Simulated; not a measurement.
# Ir6Lu2Ge8, PBEsol: a self-consistent calculation at fixed positions

Program: an electronic-structure code (development build), plane waves with its own PAW datasets. The cell is a known structure type with other elements put in, then strained and with its atoms displaced. It was generated, and needn't be a real material.

## Input

Lengths are in Å, energies in eV and positions fractional. Keys for the starting density, mixing and convergence are left out.

```yaml
crystal:
  lattice:
    - [8.733931, -0.030457, 0.052812]
    - [-4.393342, 7.689556, 0.020889]
    - [0.024398, 0.025229, 4.042726]
  atoms:
    - { symbol: Ir, position: [0.069038, 0.330839, 0.251715] }
    - { symbol: Ir, position: [0.746283, 0.075873, 0.745622] }
    - { symbol: Ir, position: [0.675293, 0.746472, 0.251312] }
    - { symbol: Ir, position: [0.922275, 0.670266, 0.762427] }
    - { symbol: Ir, position: [0.253971, 0.925375, 0.251435] }
    - { symbol: Ir, position: [0.33172, 0.258038, 0.746223] }
    - { symbol: Lu, position: [0.332043, 0.664795, 0.74684] }
    - { symbol: Lu, position: [0.673859, 0.335993, 0.252712] }
    - { symbol: Ge, position: [0.003753, 0.002642, 0.998065] }
    - { symbol: Ge, position: [0.998881, 0.997818, 0.496702] }
    - { symbol: Ge, position: [0.396702, 0.44183, 0.247173] }
    - { symbol: Ge, position: [0.955529, 0.394638, 0.751928] }
    - { symbol: Ge, position: [0.56365, 0.958488, 0.250885] }
    - { symbol: Ge, position: [0.605454, 0.560315, 0.746472] }
    - { symbol: Ge, position: [0.04652, 0.611329, 0.250143] }
    - { symbol: Ge, position: [0.438401, 0.040785, 0.744152] }
kpoints:
  mp_grid: { grid: [3, 3, 5], shift: [0.5, 0.5, 0.5] }
magnetization:
  spin_polarized: false
scf:
  occupations: { method: fermi_dirac, width: 0.051 }
  lower_state_search: "off"
hamiltonian:
  pseudopotentials: { kind: paw }
  xc: pbesol
basis:
  ecutwfc: 420
```

## Result

- Free energy: -134045.6891 eV per cell, -8377.8556 eV per atom (its zero depends on the PAW datasets)
- Energy extrapolated to zero smearing: -134045.6482 eV per cell
- Valence electrons: 264
- k-points at the start of the run: 23
- Spin: not polarised

Electrons near each atom are the smooth valence density's integral over a sphere (radii in Å: Ir 1.40, Lu 1.40, Ge 1.40). The spheres may overlap, only waves up to 11 Å⁻¹ are summed, and the values aren't ionic charges.

| Atom | Electrons |
|---|---|
| Ir 1 | 15.99 |
| Ir 2 | 16.03 |
| Ir 3 | 16.01 |
| Ir 4 | 16.02 |
| Ir 5 | 16.03 |
| Ir 6 | 16.00 |
| Lu 7 | 22.86 |
| Lu 8 | 22.86 |
| Ge 9 | 13.86 |
| Ge 10 | 13.87 |
| Ge 11 | 13.46 |
| Ge 12 | 13.52 |
| Ge 13 | 13.47 |
| Ge 14 | 13.52 |
| Ge 15 | 13.49 |
| Ge 16 | 13.46 |

Long-wave Fourier components of the smooth valence density, as its integral over the cell times exp(-iG·r), in electrons:

| h k l | d, Å | Re | Im |
|---|---|---|---|
| 0 1 0 | 7.674 | -5.51 | 0.58 |
| 1 -1 0 | 7.614 | -5.61 | -0.22 |
| 1 0 0 | 7.568 | -3.36 | 1.41 |
| 1 -2 0 | 4.428 | 4.34 | -1.20 |
| 1 1 0 | 4.401 | 6.93 | -0.57 |
| 2 -1 0 | 4.367 | 5.43 | -0.78 |
| 0 0 1 | 4.042 | -1.15 | -0.15 |
| 0 2 0 | 3.837 | 19.9 | 0.41 |
| 2 -2 0 | 3.807 | 20.2 | -1.22 |
| 2 0 0 | 3.784 | 16.8 | 1.34 |
| 0 1 1 | 3.595 | -8.65 | 0.16 |
| 1 0 1 | 3.591 | 11.0 | -1.34 |
| 1 -1 1 | 3.577 | -8.34 | -0.03 |
| 1 -1 -1 | 3.564 | 9.16 | -1.62 |

This state isn't known to be the ground state.
